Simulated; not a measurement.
# SiSe2, PBEsol with spin-orbit coupling: a self-consistent calculation at fixed positions

Program: an electronic-structure code (development build), plane waves with its own PAW datasets. The cell is a known structure type with other elements put in, then strained and with its atoms displaced. It was generated, and needn't be a real material.

## Input

Lengths are in Å, energies in eV and positions fractional. Keys for the starting density, mixing and convergence are left out.

```yaml
crystal:
  lattice:
    - [3.9643, -0.011865, 0.018553]
    - [-1.992425, 3.309833, 0.014779]
    - [0.029087, 0.043548, 6.43451]
  atoms:
    - { symbol: Si, position: [0.037943, 0.009768, 0.007158] }
    - { symbol: Se, position: [0.259218, 0.65176, 0.261626] }
    - { symbol: Se, position: [0.694472, 0.349356, 0.778757] }
kpoints:
  mp_grid: { grid: [5, 5, 3], shift: [0.0, 0.0, 0.0] }
magnetization:
  noncollinear: true
  spin_orbit: true
scf:
  occupations: { method: fermi_dirac }
hamiltonian:
  pseudopotentials: { kind: paw_fr }
  xc: pbesol
basis:
  ecutwfc: 420
```

## Result

- Free energy: -11470.1031 eV per cell, -3823.3677 eV per atom (its zero depends on the PAW datasets)
- Energy extrapolated to zero smearing: -11470.0839 eV per cell
- Valence electrons: 36
- k-points at the start of the run: 38
- Spin: spinor wavefunctions, with every site's spin moment under 0.01 μB

Electrons near each atom are the smooth valence density's integral over a sphere (radii in Å: Si 1.40, Se 1.40). The spheres may overlap, only waves up to 11 Å⁻¹ are summed, and the values aren't ionic charges.

| Atom | Electrons |
|---|---|
| Si 1 | 2.89 |
| Se 2 | 14.77 |
| Se 3 | 14.81 |

Long-wave Fourier components of the smooth valence density, as its integral over the cell times exp(-iG·r), in electrons:

| h k l | d, Å | Re | Im |
|---|---|---|---|
| 0 0 1 | 6.434 | 4.44 | -0.36 |
| 1 -1 0 | 3.409 | -14.5 | -2.60 |
| 1 0 0 | 3.390 | -3.40 | -0.95 |
| 0 1 0 | 3.304 | -12.2 | -0.03 |
| 0 0 2 | 3.217 | -20.6 | 5.52 |
| 1 0 1 | 3.018 | -20.6 | -0.71 |
| 1 -1 1 | 3.013 | 16.0 | 0.16 |
| 1 -1 -1 | 3.011 | -15.2 | -4.72 |
| 1 0 -1 | 2.981 | 20.9 | 5.41 |
| 0 1 1 | 2.956 | 17.5 | -2.27 |
| 0 1 -1 | 2.922 | -17.0 | -2.24 |
| 1 0 2 | 2.351 | 1.85 | -0.28 |
| 1 -1 2 | 2.340 | 13.7 | -1.52 |
| 1 -1 -2 | 2.339 | 10.1 | 4.15 |

This state isn't known to be the ground state.
